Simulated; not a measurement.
# Rb2Er2S4, PBE +U: a self-consistent calculation at fixed positions

Program: an electronic-structure code (development build), plane waves with its own PAW datasets. The cell is a known structure type with other elements put in, at an estimated volume. It was generated, and needn't be a real material.

## Input

Lengths are in Å, energies in eV and positions fractional. Keys for the starting density, mixing and convergence are left out.

```yaml
crystal:
  lattice:
    - [4.04694152, 0.0, 0.0]
    - [-4.04694052, 7.00953157, 0.0]
    - [-2.02347026, 1.16825793, 7.53099434]
  atoms:
    - { symbol: Rb, position: [0.0, 0.0, 0.0] }
    - { symbol: Rb, position: [0.0, 0.5, 0.0] }
    - { symbol: Er, position: [0.5, 0.25, 0.5], spin: 3.0 }
    - { symbol: Er, position: [0.5, 0.75, 0.5], spin: -3.0 }
    - { symbol: S, position: [0.2324, 0.3838, 0.6972] }
    - { symbol: S, position: [0.2324, 0.8838, 0.6972] }
    - { symbol: S, position: [0.7676, 0.1162, 0.3028] }
    - { symbol: S, position: [0.7676, 0.6162, 0.3028] }
kpoints:
  mp_grid: { grid: [5, 3, 3], shift: [0.5, 0.5, 0.0] }
magnetization:
  spin_polarized: true
scf:
  occupations: { method: fermi_dirac }
hamiltonian:
  pseudopotentials: { kind: paw }
  xc: pbe
  hubbard:
    projectors: all-electron-ortho-atomic
    sites: [{ species: Er, l: f, u_eff: 5.53 }]
basis:
  ecutwfc: 420
```

## Result

- Free energy: -34330.6535 eV per cell, -4291.3317 eV per atom (its zero depends on the PAW datasets)
- Energy extrapolated to zero smearing: -34330.6534 eV per cell
- Valence electrons: 86
- k-points at the start of the run: 23
- Spin: collinear
- Total spin moment of the cell: about 0.0 μB

Electrons near each atom are the smooth valence density's integral over a sphere (radii in Å: Rb 1.40, Er 1.40, S 1.32). The spheres may overlap, only waves up to 11 Å⁻¹ are summed, and the values aren't ionic charges. The spin moments are the program's own, from other spheres that don't overlap.

| Atom | Electrons | Spin moment, μB |
|---|---|---|
| Rb 1 | 7.50 | 0.00 |
| Rb 2 | 7.50 | 0.00 |
| Er 3 | 19.73 | 2.98 |
| Er 4 | 19.73 | -2.98 |
| S 5 | 5.39 | 0.00 |
| S 6 | 5.39 | 0.00 |
| S 7 | 5.39 | 0.00 |
| S 8 | 5.39 | 0.00 |

Long-wave Fourier components of the smooth valence density, as its integral over the cell times exp(-iG·r), in electrons:

| h k l | d, Å | Re | Im |
|---|---|---|---|
| 0 0 1 | 7.531 | -31.9 | 0.00 |
| 0 0 2 | 3.765 | 31.4 | 0.00 |
| 0 2 0 | 3.463 | -19.7 | 0.00 |
| 1 0 0 | 3.463 | -19.7 | 0.00 |
| 1 -2 -1 | 3.463 | -19.7 | 0.00 |
| 0 2 1 | 3.347 | 27.6 | 0.00 |
| 1 0 -1 | 3.347 | 27.6 | 0.00 |
| 1 -2 0 | 3.347 | 27.6 | 0.00 |
| 0 2 -1 | 2.978 | 46.5 | 0.00 |
| 1 -2 -2 | 2.978 | 46.5 | 0.00 |
| 1 0 1 | 2.978 | 46.5 | 0.00 |
| 0 2 2 | 2.769 | -14.8 | 0.00 |
| 1 0 -2 | 2.769 | -14.8 | 0.00 |
| 1 -2 1 | 2.769 | -14.8 | 0.00 |

This state isn't known to be the ground state. An open f shell has many self-consistent states, and a run often ends in a higher one.
